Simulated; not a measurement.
# NiF3Tl, PBE +U: a self-consistent calculation at fixed positions

Program: an electronic-structure code (development build), plane waves with its own PAW datasets. The cell is a known structure type with other elements put in, at an estimated volume. It was generated, and needn't be a real material.

## Input

Lengths are in Å, energies in eV and positions fractional. Keys for the starting density, mixing and convergence are left out.

```yaml
crystal:
  lattice:
    - [3.98346476, 0.0, 0.0]
    - [0.0, 3.98346476, 0.0]
    - [0.0, 0.0, 3.98346476]
  atoms:
    - { symbol: Ni, position: [0.0, 0.0, 0.0], spin: 2.0 }
    - { symbol: F, position: [0.5, 0.0, 0.0] }
    - { symbol: F, position: [0.0, 0.5, 0.0] }
    - { symbol: F, position: [0.0, 0.0, 0.5] }
    - { symbol: Tl, position: [0.5, 0.5, 0.5] }
kpoints:
  mp_grid: { grid: [5, 5, 5], shift: [0.0, 0.0, 0.0] }
magnetization:
  spin_polarized: true
scf:
  occupations: { method: gaussian, width: 0.0176 }
hamiltonian:
  pseudopotentials: { kind: paw }
  xc: pbe
  hubbard:
    sites: [{ species: Ni, l: d, u_eff: 3.04 }]
    projectors: all-electron-ortho-atomic
basis:
  ecutwfc: 420
```

## Result

- Free energy: -19708.4646 eV per cell, -3941.6929 eV per atom (its zero depends on the PAW datasets)
- Energy extrapolated to zero smearing: -19708.4646 eV per cell
- Valence electrons: 52
- k-points at the start of the run: 10
- Spin: collinear
- Total spin moment of the cell: about 2.0 μB

Electrons near each atom are the smooth valence density's integral over a sphere (radii in Å: Ni 1.38, F 0.96, Tl 1.40). The spheres may overlap, only waves up to 11 Å⁻¹ are summed, and the values aren't ionic charges. The spin moments are the program's own, from other spheres that don't overlap.

| Atom | Electrons | Spin moment, μB |
|---|---|---|
| Ni 1 | 17.66 | 1.73 |
| F 2 | 6.74 | 0.07 |
| F 3 | 6.74 | 0.07 |
| F 4 | 6.74 | 0.07 |
| Tl 5 | 11.18 | 0.00 |

Eigenvalues of the Hubbard occupation matrices (spin up; spin down):

- Ni 1 3d: 1.00 1.00 1.00 1.00 1.00; 0.12 0.12 1.00 1.00 1.00

Long-wave Fourier components of the smooth valence density, as its integral over the cell times exp(-iG·r), in electrons:

| h k l | d, Å | Re | Im |
|---|---|---|---|
| 0 0 1 | 3.983 | 12.2 | 0.00 |
| 0 1 0 | 3.983 | 12.2 | 0.00 |
| 1 0 0 | 3.983 | 12.2 | 0.00 |
| 0 1 1 | 2.817 | 14.2 | 0.00 |
| 0 1 -1 | 2.817 | 14.2 | 0.00 |
| 1 0 1 | 2.817 | 14.2 | 0.00 |
| 1 0 -1 | 2.817 | 14.2 | 0.00 |
| 1 1 0 | 2.817 | 14.2 | 0.00 |
| 1 -1 0 | 2.817 | 14.2 | 0.00 |
| 1 1 1 | 2.300 | -7.04 | 0.00 |
| 1 1 -1 | 2.300 | -7.04 | 0.00 |
| 1 -1 1 | 2.300 | -7.04 | 0.00 |
| 1 -1 -1 | 2.300 | -7.04 | 0.00 |
| 0 0 2 | 1.992 | 26.2 | 0.00 |

This state isn't known to be the ground state.
